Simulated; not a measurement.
# Nd2Mg4, PBE: a self-consistent calculation at fixed positions

Program: an electronic-structure code (development build), plane waves with its own PAW datasets. The cell is strained, with displaced atoms. It was generated, and needn't be a real material.

## Input

Lengths are in Å, energies in eV and positions fractional. Keys for the starting density, mixing and convergence are left out.

```yaml
crystal:
  lattice:
    - [0.054173, 4.394306, 4.456896]
    - [4.485948, -0.001382, 4.512451]
    - [4.488387, 4.4523, -0.003821]
  atoms:
    - { symbol: Nd, position: [0.068957, 0.905339, 0.008929], spin: 3.0 }
    - { symbol: Nd, position: [0.200529, 0.307703, 0.2171], spin: 3.0 }
    - { symbol: Mg, position: [0.648512, 0.662507, 0.597769] }
    - { symbol: Mg, position: [0.097433, 0.531818, 0.640059] }
    - { symbol: Mg, position: [0.693578, 0.548003, 0.105985] }
    - { symbol: Mg, position: [0.573972, 0.10826, 0.696039] }
kpoints:
  mp_grid: { grid: [4, 4, 4], shift: [0.5, 0.0, 0.5] }
magnetization:
  spin_polarized: true
scf:
  occupations: { method: fermi_dirac }
hamiltonian:
  pseudopotentials: { kind: paw }
  xc: pbe
basis:
  ecutwfc: 420
```

## Result

- Free energy: -22356.3705 eV per cell, -3726.0617 eV per atom (its zero depends on the PAW datasets)
- Energy extrapolated to zero smearing: -22356.1688 eV per cell
- Valence electrons: 68
- k-points at the start of the run: 32
- Spin: collinear
- Total spin moment of the cell: about 8.1 μB

Electrons near each atom are the smooth valence density's integral over a sphere (radii in Å: Nd 1.40, Mg 1.40). The spheres may overlap, only waves up to 11 Å⁻¹ are summed, and the values aren't ionic charges. The spin moments are the program's own, from other spheres that don't overlap.

| Atom | Electrons | Spin moment, μB |
|---|---|---|
| Nd 1 | 11.57 | 3.56 |
| Nd 2 | 11.59 | 3.54 |
| Mg 3 | 8.94 | 0.00 |
| Mg 4 | 8.99 | 0.00 |
| Mg 5 | 8.93 | 0.02 |
| Mg 6 | 8.87 | 0.01 |

Long-wave Fourier components of the smooth valence density, as its integral over the cell times exp(-iG·r), in electrons:

| h k l | d, Å | Re | Im |
|---|---|---|---|
| 0 0 1 | 5.171 | 3.98 | 3.64 |
| 0 1 0 | 5.166 | -9.67 | 2.35 |
| 1 1 1 | 5.165 | 3.83 | -5.54 |
| 1 0 0 | 5.082 | 3.87 | -0.34 |
| 1 1 0 | 4.486 | -12.0 | -0.35 |
| 0 1 1 | 4.460 | 0.23 | 5.48 |
| 1 0 1 | 4.423 | 1.20 | -9.61 |
| 1 2 1 | 3.181 | 6.44 | 16.9 |
| 0 1 -1 | 3.171 | 10.7 | -4.29 |
| 1 1 2 | 3.161 | 11.9 | 1.67 |
| 1 0 -1 | 3.144 | 12.3 | 2.80 |
| 2 1 1 | 3.129 | 15.0 | -1.65 |
| 1 -1 0 | 3.120 | 6.79 | -5.34 |
| 1 2 0 | 2.716 | 20.1 | 17.7 |

This state isn't known to be the ground state. An open f shell has many self-consistent states, and a run often ends in a higher one.
